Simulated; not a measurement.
# Cm4As4, a composed functional: a self-consistent calculation at fixed positions

Program: an electronic-structure code (development build), plane waves with its own PAW datasets. The cell is strained, with displaced atoms. It was generated, and needn't be a real material.

## Input

Lengths are in Å, energies in eV and positions fractional. Keys for the starting density, mixing and convergence are left out.

```yaml
crystal:
  lattice:
    - [-2.946423, 5.938174, 2.975679]
    - [2.930188, -2.987109, 5.971169]
    - [2.930097, 2.966143, -0.010438]
  atoms:
    - { symbol: Cm, position: [0.257791, 0.379213, 0.877276] }
    - { symbol: Cm, position: [0.243742, 0.882453, 0.355763] }
    - { symbol: Cm, position: [0.749152, 0.130224, 0.63004] }
    - { symbol: Cm, position: [0.753869, 0.638677, 0.132574] }
    - { symbol: As, position: [0.996658, 0.001531, 0.008706] }
    - { symbol: As, position: [0.005905, 0.50512, 0.490826] }
    - { symbol: As, position: [0.493815, 0.742333, 0.761251] }
    - { symbol: As, position: [0.494655, 0.246291, 0.263791] }
kpoints:
  mp_grid: { grid: [3, 3, 5], shift: [0.5, 0.5, 0.5] }
magnetization:
  spin_polarized: false
scf:
  occupations: { method: gaussian, width: 0.0103 }
  lower_state_search: "off"
hamiltonian:
  pseudopotentials: { kind: paw }
  xc: { exchange: { slater: 0.55, rpbe: 0.45 }, correlation: pbe }
basis:
  ecutwfc: 420
```

## Result

- Free energy: -82820.0817 eV per cell, -10352.5102 eV per atom (its zero depends on the PAW datasets)
- Energy extrapolated to zero smearing: -82820.0773 eV per cell
- Valence electrons: 132
- k-points at the start of the run: 23
- Spin: not polarised

Electrons near each atom are the smooth valence density's integral over a sphere (radii in Å: Cm 1.40, As 1.40). The spheres may overlap, only waves up to 11 Å⁻¹ are summed, and the values aren't ionic charges.

| Atom | Electrons |
|---|---|
| Cm 1 | 15.41 |
| Cm 2 | 15.41 |
| Cm 3 | 15.39 |
| Cm 4 | 15.39 |
| As 5 | 14.15 |
| As 6 | 14.10 |
| As 7 | 14.12 |
| As 8 | 14.13 |

Long-wave Fourier components of the smooth valence density, as its integral over the cell times exp(-iG·r), in electrons:

| h k l | d, Å | Re | Im |
|---|---|---|---|
| 0 1 0 | 7.189 | 0.51 | 0.63 |
| 1 0 0 | 6.845 | 0.15 | -1.20 |
| 1 -1 0 | 5.429 | 1.63 | -0.35 |
| 1 1 0 | 4.590 | 0.35 | 2.50 |
| 1 0 1 | 3.996 | -1.22 | -3.11 |
| 0 0 1 | 3.980 | 0.90 | -2.56 |
| 0 2 0 | 3.595 | -0.98 | -2.43 |
| 1 -1 1 | 3.582 | -1.63 | 1.84 |
| 0 1 1 | 3.541 | 2.59 | 0.44 |
| 1 -2 0 | 3.426 | 0.59 | -3.91 |
| 0 1 -1 | 3.426 | 0.34 | 4.42 |
| 2 0 0 | 3.422 | 0.39 | 1.86 |
| 1 1 1 | 3.410 | 0.68 | 1.35 |
| 2 -1 0 | 3.312 | -1.54 | -0.56 |

This state isn't known to be the ground state.
